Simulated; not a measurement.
# Ni2Ti2O6, PBE: a self-consistent calculation at fixed positions

Program: an electronic-structure code (development build), plane waves with its own PAW datasets. The cell is strained, with displaced atoms. It was generated, and needn't be a real material.

## Input

Lengths are in Å, energies in eV and positions fractional. Keys for the starting density, mixing and convergence are left out.

```yaml
crystal:
  lattice:
    - [2.373611, 4.377364, -0.058914]
    - [-2.574751, 4.493492, 0.02014]
    - [-0.005179, -2.977404, 4.638233]
  atoms:
    - { symbol: Ni, position: [0.347788, 0.346619, 0.052531] }
    - { symbol: Ni, position: [0.653235, 0.650948, 0.946518] }
    - { symbol: Ti, position: [0.140303, 0.15326, 0.434556] }
    - { symbol: Ti, position: [0.860693, 0.842543, 0.561208] }
    - { symbol: O, position: [0.565146, 0.943604, 0.728365] }
    - { symbol: O, position: [0.226271, 0.573515, 0.745795] }
    - { symbol: O, position: [0.953773, 0.227252, 0.74285] }
    - { symbol: O, position: [0.441993, 0.052825, 0.268755] }
    - { symbol: O, position: [0.769994, 0.436604, 0.259342] }
    - { symbol: O, position: [0.050243, 0.772519, 0.263595] }
kpoints:
  mp_grid: { grid: [5, 4, 4], shift: [0.5, 0.0, 0.5] }
magnetization:
  spin_polarized: false
scf:
  occupations: { method: fermi_dirac }
  lower_state_search: "off"
hamiltonian:
  pseudopotentials: { kind: paw }
  xc: pbe
basis:
  ecutwfc: 420
```

## Result

- Free energy: -20087.6420 eV per cell, -2008.7642 eV per atom (its zero depends on the PAW datasets)
- Energy extrapolated to zero smearing: -20087.4711 eV per cell
- Valence electrons: 96
- k-points at the start of the run: 40
- Spin: not polarised

Electrons near each atom are the smooth valence density's integral over a sphere (radii in Å: Ni 1.38, Ti 1.40, O 0.95). The spheres may overlap, only waves up to 11 Å⁻¹ are summed, and the values aren't ionic charges.

| Atom | Electrons |
|---|---|
| Ni 1 | 17.60 |
| Ni 2 | 17.61 |
| Ti 3 | 12.16 |
| Ti 4 | 12.34 |
| O 5 | 5.74 |
| O 6 | 5.76 |
| O 7 | 5.69 |
| O 8 | 5.74 |
| O 9 | 5.75 |
| O 10 | 5.70 |

Long-wave Fourier components of the smooth valence density, as the integral over the cell of the density times exp(-iG·r), in electrons:

| h k l | d, Å | Re | Im |
|---|---|---|---|
| 0 0 1 | 4.623 | 9.94 | -0.12 |
| 1 1 -1 | 4.234 | -6.03 | -0.22 |
| 0 1 0 | 4.227 | -5.81 | 0.42 |
| 1 0 0 | 4.014 | -4.51 | 0.13 |
| 1 1 0 | 3.718 | -17.4 | -0.08 |
| 0 1 -1 | 3.679 | -14.6 | -0.32 |
| 1 0 -1 | 3.667 | -15.4 | -0.29 |
| 0 1 1 | 2.756 | -31.0 | -0.62 |
| 1 1 -2 | 2.744 | -31.3 | -0.13 |
| 1 0 1 | 2.642 | -29.0 | -0.03 |
| 1 2 -1 | 2.589 | 26.5 | 0.54 |
| 2 1 -1 | 2.486 | 25.0 | 0.07 |
| 1 -1 0 | 2.471 | 25.3 | -0.44 |
| 1 0 -2 | 2.355 | -1.65 | -0.43 |

This state isn't known to be the ground state. Spin polarisation was switched off, and a magnetic state may lie much lower.
